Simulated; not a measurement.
# ZnN2Br2, r2SCAN: a self-consistent calculation at fixed positions

Program: an electronic-structure code (development build), plane waves with its own PAW datasets. The cell is a known structure type with other elements put in, then strained and with its atoms displaced. It was generated, and needn't be a real material.

## Input

Lengths are in Å, energies in eV and positions fractional. Keys for the starting density, mixing and convergence are left out.

```yaml
crystal:
  lattice:
    - [3.900043, 3.938946, 0.011411]
    - [4.090138, -4.129041, -0.051559]
    - [0.019393, -0.030417, -3.992081]
  atoms:
    - { symbol: Zn, position: [0.004188, 0.996805, 0.994488] }
    - { symbol: "N", position: [0.247952, 0.743857, 0.992607] }
    - { symbol: "N", position: [0.744045, 0.24666, 0.9999] }
    - { symbol: Br, position: [0.236775, 0.238601, 0.494249] }
    - { symbol: Br, position: [0.779559, 0.759856, 0.510557] }
kpoints:
  mp_grid: { grid: [3, 3, 5], shift: [0.5, 0.5, 0.0] }
magnetization:
  spin_polarized: false
scf:
  occupations: { method: methfessel_paxton, width: 0.1186 }
  lower_state_search: "off"
hamiltonian:
  pseudopotentials: { kind: paw }
  xc: r2scan
basis:
  ecutwfc: 500
```

## Result

- Free energy: -9669.5306 eV per cell, -1933.9061 eV per atom (its zero depends on the PAW datasets)
- Energy extrapolated to zero smearing: -9669.5275 eV per cell
- Valence electrons: 36
- k-points at the start of the run: 23
- Spin: not polarised

Electrons near each atom are the smooth valence density's integral over a sphere (radii in Å: Zn 1.40, N 1.02, Br 1.40). The spheres may overlap, only waves up to 11 Å⁻¹ are summed, and the values aren't ionic charges.

| Atom | Electrons |
|---|---|
| Zn 1 | 11.29 |
| N 2 | 4.16 |
| N 3 | 4.14 |
| Br 4 | 5.85 |
| Br 5 | 5.86 |

Long-wave Fourier components of the smooth valence density, as its integral over the cell times exp(-iG·r), in electrons:

| h k l | d, Å | Re | Im |
|---|---|---|---|
| 0 1 0 | 5.811 | 11.2 | 0.21 |
| 1 0 0 | 5.543 | 11.7 | -0.36 |
| 1 -1 0 | 4.030 | 10.1 | -0.88 |
| 1 1 0 | 3.992 | 9.08 | 0.75 |
| 0 0 1 | 3.992 | 8.88 | 0.65 |
| 0 1 1 | 3.318 | 7.69 | 0.48 |
| 0 1 -1 | 3.263 | 8.65 | -0.12 |
| 1 0 -1 | 3.245 | 7.85 | -0.51 |
| 1 0 1 | 3.233 | 7.52 | 0.14 |
| 0 2 0 | 2.905 | -2.95 | -0.08 |
| 1 -1 -1 | 2.858 | -2.92 | -0.29 |
| 1 1 1 | 2.836 | 19.1 | 0.42 |
| 1 -1 1 | 2.815 | -2.74 | 0.14 |
| 1 1 -1 | 2.809 | 19.0 | -0.29 |

This state isn't known to be the ground state.
